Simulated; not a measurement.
# Ru2NdO6Ag3, r2SCAN: a self-consistent calculation at fixed positions

Program: an electronic-structure code (development build), plane waves with its own PAW datasets. The cell is a known structure type with other elements put in, then strained and with its atoms displaced. It was generated, and needn't be a real material.

## Input

Lengths are in Å, energies in eV and positions fractional. Keys for the starting density, mixing and convergence are left out.

```yaml
crystal:
  lattice:
    - [2.773467, 4.750696, -0.017208]
    - [2.723325, -4.721696, 0.096379]
    - [1.764339, 0.088791, -6.68632]
  atoms:
    - { symbol: Ru, position: [0.336886, 0.673439, 6.1e-05] }
    - { symbol: Ru, position: [0.691078, 0.338652, 0.990445] }
    - { symbol: Nd, position: [0.999632, 0.001425, 0.992405] }
    - { symbol: O, position: [0.396549, 0.395993, 0.849978] }
    - { symbol: O, position: [0.600531, 0.59547, 0.147898] }
    - { symbol: O, position: [0.708969, 0.061174, 0.834075] }
    - { symbol: O, position: [0.921273, 0.261613, 0.175509] }
    - { symbol: O, position: [0.291059, 0.935079, 0.165541] }
    - { symbol: O, position: [0.071972, 0.717779, 0.840786] }
    - { symbol: Ag, position: [0.823596, 0.171345, 0.499701] }
    - { symbol: Ag, position: [0.162603, 0.812995, 0.509943] }
    - { symbol: Ag, position: [0.481386, 0.490577, 0.500269] }
kpoints:
  mp_grid: { grid: [4, 4, 3], shift: [0.0, 0.5, 0.5] }
magnetization:
  spin_polarized: false
scf:
  occupations: { method: fermi_dirac, width: 0.012 }
  lower_state_search: standard
hamiltonian:
  pseudopotentials: { kind: paw }
  xc: r2scan
basis:
  ecutwfc: 500
```

## Result

- Free energy: -45345.5318 eV per cell, -3778.7943 eV per atom (its zero depends on the PAW datasets)
- Energy extrapolated to zero smearing: -45345.5279 eV per cell
- Valence electrons: 139
- k-points at the start of the run: 24
- Spin: not polarised

Electrons near each atom are the smooth valence density's integral over a sphere (radii in Å: Ru 1.40, Nd 1.40, O 0.95, Ag 1.40). The spheres may overlap, only waves up to 11 Å⁻¹ are summed, and the values aren't ionic charges.

| Atom | Electrons |
|---|---|
| Ru 1 | 15.37 |
| Ru 2 | 15.35 |
| Nd 3 | 12.03 |
| O 4 | 5.70 |
| O 5 | 5.69 |
| O 6 | 5.72 |
| O 7 | 5.68 |
| O 8 | 5.66 |
| O 9 | 5.73 |
| Ag 10 | 17.94 |
| Ag 11 | 17.90 |
| Ag 12 | 17.86 |

Long-wave Fourier components of the smooth valence density, as its integral over the cell times exp(-iG·r), in electrons:

| h k l | d, Å | Re | Im |
|---|---|---|---|
| 0 0 1 | 6.710 | 6.31 | 2.20 |
| 1 -1 0 | 4.735 | -8.89 | 2.00 |
| 1 0 0 | 4.657 | -3.59 | -0.07 |
| 0 1 0 | 4.640 | -5.22 | -0.10 |
| 1 0 1 | 4.299 | -2.14 | 2.45 |
| 0 1 1 | 4.228 | -2.37 | 1.00 |
| 1 -1 1 | 3.913 | -0.46 | -1.06 |
| 1 -1 -1 | 3.826 | -3.35 | 0.00 |
| 0 1 -1 | 3.505 | -0.99 | 1.03 |
| 1 0 -1 | 3.481 | -3.47 | 1.33 |
| 0 0 2 | 3.355 | 56.7 | 0.69 |
| 1 0 2 | 3.064 | -4.39 | -0.52 |
| 0 1 2 | 3.017 | -3.10 | 0.06 |
| 1 -1 2 | 2.769 | -3.92 | 1.03 |

This state isn't known to be the ground state.
